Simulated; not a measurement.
# RbTe, PBE: a self-consistent calculation at fixed positions

Program: an electronic-structure code (development build), plane waves with its own PAW datasets. The cell is a known structure type with other elements put in, at an estimated volume. It was generated, and needn't be a real material.

## Input

Lengths are in Å, energies in eV and positions fractional. Keys for the starting density, mixing and convergence are left out.

```yaml
crystal:
  lattice:
    - [0.0, 3.570582, 3.570582]
    - [3.570582, 0.0, 3.570582]
    - [3.570582, 3.570582, 0.0]
  atoms:
    - { symbol: Rb, position: [0.0, 0.0, 0.0] }
    - { symbol: Te, position: [0.5, 0.5, 0.5] }
kpoints:
  mp_grid: { grid: [5, 5, 5], shift: [0.0, 0.0, 0.0] }
magnetization:
  spin_polarized: false
scf:
  occupations: { method: gaussian, width: 0.0941 }
  lower_state_search: "off"
hamiltonian:
  pseudopotentials: { kind: paw }
  xc: pbe
basis:
  ecutwfc: 420
```

## Result

- Free energy: -10248.0111 eV per cell, -5124.0055 eV per atom (its zero depends on the PAW datasets)
- Energy extrapolated to zero smearing: -10247.9966 eV per cell
- Valence electrons: 25
- k-points at the start of the run: 10
- Spin: not polarised

Electrons near each atom are the smooth valence density's integral over a sphere (radii in Å: Rb 1.40, Te 1.40). The spheres may overlap, only waves up to 11 Å⁻¹ are summed, and the values aren't ionic charges.

| Atom | Electrons |
|---|---|
| Rb 1 | 7.48 |
| Te 2 | 14.02 |

Long-wave Fourier components of the smooth valence density, as its integral over the cell times exp(-iG·r), in electrons:

| h k l | d, Å | Re | Im |
|---|---|---|---|
| 0 1 0 | 4.123 | -6.09 | 0.00 |
| 1 0 0 | 4.123 | -6.09 | 0.00 |
| 0 0 1 | 4.123 | -6.09 | 0.00 |
| 1 1 1 | 4.123 | -6.09 | 0.00 |
| 1 1 0 | 3.571 | 15.8 | 0.00 |
| 0 1 1 | 3.571 | 15.8 | 0.00 |
| 1 0 1 | 3.571 | 15.8 | 0.00 |
| 1 -1 0 | 2.525 | 11.1 | 0.00 |
| 0 1 -1 | 2.525 | 11.1 | 0.00 |
| 1 0 -1 | 2.525 | 11.1 | 0.00 |
| 1 1 2 | 2.525 | 11.1 | 0.00 |
| 1 2 1 | 2.525 | 11.1 | 0.00 |
| 2 1 1 | 2.525 | 11.1 | 0.00 |
| 0 2 1 | 2.153 | -4.27 | 0.00 |

This state isn't known to be the ground state.
